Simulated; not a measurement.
# Hf2YbSi2, PBE: a self-consistent calculation at fixed positions

Program: an electronic-structure code (development build), plane waves with its own PAW datasets. The cell is a known structure type with other elements put in, then strained and with its atoms displaced. It was generated, and needn't be a real material.

## Input

Lengths are in Å, energies in eV and positions fractional. Keys for the starting density, mixing and convergence are left out.

```yaml
crystal:
  lattice:
    - [0.005252, 4.195675, -0.02577]
    - [4.127478, 0.005252, -0.031049]
    - [2.10215, 2.130164, -4.784149]
  atoms:
    - { symbol: Hf, position: [0.741396, 0.233056, 0.49284] }
    - { symbol: Hf, position: [0.27754, 0.719635, 0.498924] }
    - { symbol: Yb, position: [0.966473, 0.994527, 0.037136] }
    - { symbol: Si, position: [0.345045, 0.368536, 0.288644] }
    - { symbol: Si, position: [0.621192, 0.655329, 0.779958] }
kpoints:
  mp_grid: { grid: [5, 5, 4], shift: [0.5, 0.0, 0.5] }
magnetization:
  spin_polarized: false
scf:
  occupations: { method: gaussian, width: 0.0144 }
  lower_state_search: "off"
hamiltonian:
  pseudopotentials: { kind: paw }
  xc: pbe
basis:
  ecutwfc: 420
```

## Result

- Free energy: -46505.6030 eV per cell, -9301.1206 eV per atom (its zero depends on the PAW datasets)
- Energy extrapolated to zero smearing: -46505.6029 eV per cell
- Valence electrons: 84
- k-points at the start of the run: 50
- Spin: not polarised

Electrons near each atom are the smooth valence density's integral over a sphere (radii in Å: Hf 1.40, Yb 1.40, Si 1.40). The spheres may overlap, only waves up to 11 Å⁻¹ are summed, and the values aren't ionic charges.

| Atom | Electrons |
|---|---|
| Hf 1 | 24.90 |
| Hf 2 | 24.85 |
| Yb 3 | 22.23 |
| Si 4 | 4.70 |
| Si 5 | 4.08 |

Long-wave Fourier components of the smooth valence density, as its integral over the cell times exp(-iG·r), in electrons:

| h k l | d, Å | Re | Im |
|---|---|---|---|
| 0 0 1 | 4.755 | -24.3 | -5.78 |
| 1 0 1 | 3.856 | 21.2 | -0.27 |
| 1 0 0 | 3.821 | 11.2 | 3.90 |
| 0 1 1 | 3.807 | 16.3 | -2.62 |
| 0 1 0 | 3.765 | 14.6 | 0.55 |
| 1 1 1 | 2.946 | -15.7 | -4.19 |
| 1 -1 0 | 2.939 | -15.1 | 10.3 |
| 1 0 2 | 2.544 | 10.5 | -3.98 |
| 0 1 2 | 2.533 | 14.0 | -6.70 |
| 1 1 2 | 2.526 | 44.6 | 1.00 |
| 1 0 -1 | 2.514 | 17.0 | 6.33 |
| 1 -1 -1 | 2.502 | 42.6 | -1.21 |
| 1 -1 1 | 2.498 | 43.7 | -6.35 |
| 0 1 -1 | 2.496 | 16.8 | 4.08 |

This state isn't known to be the ground state.
